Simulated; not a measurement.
# Eu2, PBE: a self-consistent calculation at fixed positions

Program: an electronic-structure code (development build), plane waves with its own PAW datasets. The cell matches entry 9010990 of the Crystallography Open Database, at 0.986 times its volume per atom.

## Input

Lengths are in Å, energies in eV and positions fractional. Keys for the starting density, mixing and convergence are left out.

```yaml
crystal:
  lattice:
    - [0.0, 0.0, 4.58446246]
    - [-4.58446246, 4.58446246, 0.0]
    - [2.29223123, 2.29223123, -2.29223123]
  atoms:
    - { symbol: Eu, position: [0.0, 0.0, 0.0] }
    - { symbol: Eu, position: [0.5, 0.5, 0.0] }
kpoints:
  mp_grid: { grid: [5, 3, 6], shift: [0.0, 0.0, 0.0] }
magnetization:
  spin_polarized: true
scf:
  occupations: { method: gaussian, width: 0.09 }
hamiltonian:
  pseudopotentials: { kind: paw }
  xc: pbe
basis:
  ecutwfc: 420
```

## Result

- Free energy: -17532.8981 eV per cell, -8766.4490 eV per atom (its zero depends on the PAW datasets)
- Energy extrapolated to zero smearing: -17532.8933 eV per cell
- Valence electrons: 34
- k-points at the start of the run: 32
- Spin: collinear
- Total spin moment of the cell: about 14.7 μB

Electrons near each atom are the smooth valence density's integral over a sphere (radii in Å: Eu 1.40). The spheres may overlap, only waves up to 11 Å⁻¹ are summed, and the values aren't ionic charges. The spin moments are the program's own, from other spheres that don't overlap.

| Atom | Electrons | Spin moment, μB |
|---|---|---|
| Eu 1 | 14.74 | 7.08 |
| Eu 2 | 14.74 | 7.08 |

Long-wave Fourier components of the smooth valence density, as its integral over the cell times exp(-iG·r), in electrons:

| h k l | d, Å | Re | Im |
|---|---|---|---|
| 0 0 1 | 3.242 | 20.7 | 0.00 |
| 0 2 0 | 3.242 | 20.7 | 0.00 |
| 1 1 0 | 3.242 | 20.6 | 0.00 |
| 1 1 -1 | 3.242 | 20.6 | 0.00 |
| 1 -1 0 | 3.242 | 20.6 | 0.00 |
| 1 -1 -1 | 3.242 | 20.6 | 0.00 |
| 0 2 1 | 2.292 | 14.9 | 0.00 |
| 0 2 -1 | 2.292 | 14.9 | 0.00 |
| 2 0 -1 | 2.292 | 14.9 | 0.00 |
| 1 1 1 | 1.872 | 10.8 | 0.00 |
| 1 1 -2 | 1.872 | 10.8 | 0.00 |
| 1 3 0 | 1.872 | 10.8 | 0.00 |
| 1 3 -1 | 1.872 | 10.8 | 0.00 |
| 1 -3 0 | 1.872 | 10.8 | 0.00 |

This state isn't known to be the ground state.
